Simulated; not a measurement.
# La4Si4, a composed functional: a self-consistent calculation at fixed positions

Program: an electronic-structure code (development build), plane waves with its own PAW datasets. The cell is strained, with displaced atoms. It was generated, and needn't be a real material.

## Input

Lengths are in Å, energies in eV and positions fractional. Keys for the starting density, mixing and convergence are left out.

```yaml
crystal:
  lattice:
    - [8.119982, -0.125781, -0.165032]
    - [-0.059889, 4.057414, 0.003579]
    - [-0.118555, 0.0054, 5.988071]
  atoms:
    - { symbol: La, position: [0.186442, 0.254036, 0.110013] }
    - { symbol: La, position: [0.31845, 0.746192, 0.621588] }
    - { symbol: La, position: [0.674209, 0.258177, 0.389972] }
    - { symbol: La, position: [0.819393, 0.751426, 0.884102] }
    - { symbol: Si, position: [0.037092, 0.25124, 0.607834] }
    - { symbol: Si, position: [0.466331, 0.749492, 0.113315] }
    - { symbol: Si, position: [0.530418, 0.25264, 0.903216] }
    - { symbol: Si, position: [0.966654, 0.750429, 0.389013] }
kpoints:
  mp_grid: { grid: [3, 5, 3], shift: [0.5, 0.5, 0.5] }
magnetization:
  spin_polarized: false
scf:
  occupations: { method: fermi_dirac }
  lower_state_search: "off"
hamiltonian:
  pseudopotentials: { kind: paw }
  xc:
    exchange: { pbe: { weight: 1.0, kappa: 1.075, mu: 0.1161 } }
    correlation: { pbe: { weight: 1.0, beta: 0.0887 } }
basis:
  ecutwfc: 420
```

## Result

- Free energy: -27013.7500 eV per cell, -3376.7188 eV per atom (its zero depends on the PAW datasets)
- Energy extrapolated to zero smearing: -27013.6220 eV per cell
- Valence electrons: 60
- k-points at the start of the run: 23
- Spin: not polarised

Electrons near each atom are the smooth valence density's integral over a sphere (radii in Å: La 1.40, Si 1.40). The spheres may overlap, only waves up to 11 Å⁻¹ are summed, and the values aren't ionic charges.

| Atom | Electrons |
|---|---|
| La 1 | 8.26 |
| La 2 | 8.28 |
| La 3 | 8.26 |
| La 4 | 8.24 |
| Si 5 | 3.37 |
| Si 6 | 3.42 |
| Si 7 | 3.41 |
| Si 8 | 3.35 |

Long-wave Fourier components of the smooth valence density, as its integral over the cell times exp(-iG·r), in electrons:

| h k l | d, Å | Re | Im |
|---|---|---|---|
| 1 0 0 | 8.112 | -0.64 | -0.48 |
| 0 0 1 | 5.984 | 0.32 | 0.39 |
| 1 0 -1 | 4.911 | 1.27 | -0.82 |
| 1 0 1 | 4.726 | 1.59 | 0.02 |
| 2 0 0 | 4.056 | -8.33 | -0.05 |
| 0 1 0 | 4.056 | -0.62 | 0.00 |
| 1 -1 0 | 3.672 | 0.40 | -0.38 |
| 1 1 0 | 3.585 | -0.04 | 0.44 |
| 2 0 -1 | 3.422 | 7.94 | 1.01 |
| 0 1 1 | 3.359 | -8.62 | 0.19 |
| 0 1 -1 | 3.356 | 8.99 | -0.14 |
| 2 0 1 | 3.297 | -8.34 | 0.11 |
| 1 -1 -1 | 3.157 | 11.3 | 0.39 |
| 1 -1 1 | 3.104 | 10.1 | 0.09 |

This state isn't known to be the ground state.
